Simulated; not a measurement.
# Ir2Ge2Sm, PBE +U: a self-consistent calculation at fixed positions

Program: an electronic-structure code (development build), plane waves with its own PAW datasets. The cell is a known structure type with other elements put in, at an estimated volume. It was generated, and needn't be a real material.

## Input

Lengths are in Å, energies in eV and positions fractional. Keys for the starting density, mixing and convergence are left out.

```yaml
crystal:
  lattice:
    - [0.0, 4.08129703, 0.0]
    - [4.08129703, 0.0, 0.0]
    - [2.04064901, 2.04064901, -5.03055284]
  atoms:
    - { symbol: Ir, position: [0.75, 0.25, 0.5], spin: 1.0 }
    - { symbol: Ir, position: [0.25, 0.75, 0.5], spin: 1.0 }
    - { symbol: Ge, position: [0.375, 0.375, 0.25] }
    - { symbol: Ge, position: [0.625, 0.625, 0.75] }
    - { symbol: Sm, position: [0.0, 0.0, 0.0], spin: 5.0 }
kpoints:
  mp_grid: { grid: [5, 5, 4], shift: [0.0, 0.0, 0.0] }
magnetization:
  spin_polarized: true
scf:
  occupations: { method: fermi_dirac, width: 0.0349 }
hamiltonian:
  pseudopotentials: { kind: paw }
  xc: pbe
  hubbard:
    projectors: all-electron-ortho-atomic
    sites:
      - { species: Ir, l: d, u: 1.78, j: 0.71 }
      - { species: Sm, l: f, u: 6.85, j: 0.84 }
basis:
  ecutwfc: 420
```

## Result

- Free energy: -40705.6554 eV per cell, -8141.1311 eV per atom (its zero depends on the PAW datasets)
- Energy extrapolated to zero smearing: -40705.6507 eV per cell
- Valence electrons: 78
- k-points at the start of the run: 51 (the crystal's symmetry wasn't imposed)
- Spin: collinear
- Total spin moment of the cell: about 5.4 μB

Electrons near each atom are the smooth valence density's integral over a sphere (radii in Å: Ir 1.40, Ge 1.40, Sm 1.40). The spheres may overlap, only waves up to 11 Å⁻¹ are summed, and the values aren't ionic charges. The spin moments are the program's own, from other spheres that don't overlap.

| Atom | Electrons | Spin moment, μB |
|---|---|---|
| Ir 1 | 16.37 | -0.01 |
| Ir 2 | 16.37 | -0.01 |
| Ge 3 | 13.76 | 0.00 |
| Ge 4 | 13.76 | 0.00 |
| Sm 5 | 13.76 | 5.29 |

Long-wave Fourier components of the smooth valence density, as the integral over the cell of the density times exp(-iG·r), in electrons:

| h k l | d, Å | Re | Im |
|---|---|---|---|
| 0 0 1 | 5.031 | -15.5 | 0.00 |
| 0 1 1 | 3.782 | -4.85 | 0.00 |
| 1 0 1 | 3.782 | -4.85 | 0.00 |
| 0 1 0 | 3.782 | -4.85 | 0.00 |
| 1 0 0 | 3.782 | -4.85 | 0.00 |
| 1 -1 0 | 2.886 | 7.93 | 0.00 |
| 1 1 1 | 2.886 | 7.93 | 0.00 |
| 0 1 2 | 2.591 | 19.8 | 0.00 |
| 1 0 2 | 2.591 | 19.8 | 0.00 |
| 0 1 -1 | 2.591 | 19.8 | 0.00 |
| 1 0 -1 | 2.591 | 19.8 | 0.00 |
| 0 0 2 | 2.515 | 5.83 | 0.00 |
| 1 1 2 | 2.503 | 23.2 | 0.00 |
| 1 -1 1 | 2.503 | 23.2 | 0.00 |

This state isn't known to be the ground state. An open f shell has many self-consistent states, and a run often ends in a higher one.
